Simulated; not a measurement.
# F6AuZn, a composed functional: a self-consistent calculation at fixed positions

Program: an electronic-structure code (development build), plane waves with its own PAW datasets. The cell is a known structure type with other elements put in, at an estimated volume, with no exact symmetry. It was generated, and needn't be a real material.

## Input

Lengths are in Å, energies in eV and positions fractional. Keys for the starting density, mixing and convergence are left out.

```yaml
crystal:
  lattice:
    - [2.44898881, 4.43533017, 0.01141228]
    - [-2.41157868, 4.41373179, 0.04943297]
    - [-0.04752029, -2.9173024, 4.5476456]
  atoms:
    - { symbol: F, position: [0.276891, 0.587062, 0.757398] }
    - { symbol: F, position: [0.902383, 0.232597, 0.763606] }
    - { symbol: F, position: [0.580869, 0.879585, 0.746626] }
    - { symbol: F, position: [0.723685, 0.435547, 0.252672] }
    - { symbol: F, position: [0.105691, 0.761616, 0.220125] }
    - { symbol: F, position: [0.427445, 0.056775, 0.200413] }
    - { symbol: Au, position: [0.978019, 0.055433, 0.050387] }
    - { symbol: Zn, position: [0.52655, 0.495926, 0.545582] }
kpoints:
  mp_grid: { grid: [5, 5, 4], shift: [0.0, 0.5, 0.0] }
magnetization:
  spin_polarized: false
scf:
  occupations: { method: fermi_dirac }
  lower_state_search: "off"
hamiltonian:
  pseudopotentials: { kind: paw }
  xc: { exchange: r2scan, correlation: pbesol }
basis:
  ecutwfc: 500
```

## Result

- Free energy: -21368.8720 eV per cell, -2671.1090 eV per atom (its zero depends on the PAW datasets)
- Energy extrapolated to zero smearing: -21368.8141 eV per cell
- Valence electrons: 73
- k-points at the start of the run: 51
- Spin: not polarised

Electrons near each atom are the smooth valence density's integral over a sphere (radii in Å: F 0.96, Au 1.40, Zn 1.40). The spheres may overlap, only waves up to 11 Å⁻¹ are summed, and the values aren't ionic charges.

| Atom | Electrons |
|---|---|
| F 1 | 6.73 |
| F 2 | 6.81 |
| F 3 | 6.74 |
| F 4 | 6.82 |
| F 5 | 6.85 |
| F 6 | 6.69 |
| Au 7 | 18.60 |
| Zn 8 | 12.12 |

Long-wave Fourier components of the smooth valence density, as its integral over the cell times exp(-iG·r), in electrons:

| h k l | d, Å | Re | Im |
|---|---|---|---|
| 0 0 1 | 4.567 | 8.30 | -1.25 |
| 1 1 -1 | 4.193 | 3.98 | 0.12 |
| 0 1 0 | 4.077 | 4.17 | -2.07 |
| 1 0 0 | 4.074 | 1.29 | 3.48 |
| 1 1 0 | 3.740 | 25.3 | -6.70 |
| 1 0 -1 | 3.639 | 21.1 | 5.12 |
| 0 1 -1 | 3.575 | 23.0 | 2.81 |
| 0 1 1 | 2.692 | 17.3 | -8.77 |
| 1 1 -2 | 2.690 | 11.6 | 7.13 |
| 1 0 1 | 2.664 | 16.3 | -6.60 |
| 2 1 -1 | 2.531 | 6.86 | 2.57 |
| 1 2 -1 | 2.512 | -2.17 | -1.64 |
| 1 -1 0 | 2.430 | 3.06 | 4.04 |
| 1 1 1 | 2.344 | 0.75 | -0.56 |

This state isn't known to be the ground state.
